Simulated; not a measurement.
# Re2Si2Ga2, r2SCAN: a self-consistent calculation at fixed positions

Program: an electronic-structure code (development build), plane waves with its own PAW datasets. The cell is a known structure type with other elements put in, at an estimated volume. It was generated, and needn't be a real material.

## Input

Lengths are in Å, energies in eV and positions fractional. Keys for the starting density, mixing and convergence are left out.

```yaml
crystal:
  lattice:
    - [3.229186, 0.0, 0.0]
    - [0.0, 3.229186, 0.0]
    - [0.0, 0.0, 8.142216]
  atoms:
    - { symbol: Re, position: [0.75, 0.75, 0.73063] }
    - { symbol: Re, position: [0.25, 0.25, 0.26937] }
    - { symbol: Si, position: [0.25, 0.25, 0.9146] }
    - { symbol: Si, position: [0.75, 0.75, 0.0854] }
    - { symbol: Ga, position: [0.75, 0.75, 0.4152] }
    - { symbol: Ga, position: [0.25, 0.25, 0.5848] }
kpoints:
  mp_grid: { grid: [6, 6, 3], shift: [0.0, 0.0, 0.5] }
magnetization:
  spin_polarized: false
scf:
  occupations: { method: fermi_dirac, width: 0.0259 }
  lower_state_search: "off"
hamiltonian:
  pseudopotentials: { kind: paw }
  xc: r2scan
basis:
  ecutwfc: 500
```

## Result

- Free energy: -30620.1024 eV per cell, -5103.3504 eV per atom (its zero depends on the PAW datasets)
- Energy extrapolated to zero smearing: -30620.1015 eV per cell
- Valence electrons: 64
- k-points at the start of the run: 20
- Spin: not polarised

Electrons near each atom are the smooth valence density's integral over a sphere (radii in Å: Re 1.40, Si 1.40, Ga 1.40). The spheres may overlap, only waves up to 11 Å⁻¹ are summed, and the values aren't ionic charges.

| Atom | Electrons |
|---|---|
| Re 1 | 13.84 |
| Re 2 | 13.84 |
| Si 3 | 3.45 |
| Si 4 | 3.45 |
| Ga 5 | 12.76 |
| Ga 6 | 12.76 |

Long-wave Fourier components of the smooth valence density, as its integral over the cell times exp(-iG·r), in electrons:

| h k l | d, Å | Re | Im |
|---|---|---|---|
| 0 0 1 | 8.142 | -18.7 | 0.00 |
| 0 0 2 | 4.071 | -8.71 | 0.00 |
| 0 1 1 | 3.002 | -6.13 | 0.00 |
| 0 1 -1 | 3.002 | 6.13 | 0.00 |
| 1 0 1 | 3.002 | -6.13 | 0.00 |
| 1 0 -1 | 3.002 | 6.13 | 0.00 |
| 0 0 3 | 2.714 | 5.61 | 0.00 |
| 0 1 2 | 2.530 | -10.2 | 0.00 |
| 0 1 -2 | 2.530 | 10.2 | 0.00 |
| 1 0 2 | 2.530 | -10.2 | 0.00 |
| 1 0 -2 | 2.530 | 10.2 | 0.00 |
| 1 1 0 | 2.283 | -27.3 | 0.00 |
| 1 -1 0 | 2.283 | 27.3 | 0.00 |
| 1 1 1 | 2.199 | 13.9 | 0.00 |

This state isn't known to be the ground state.
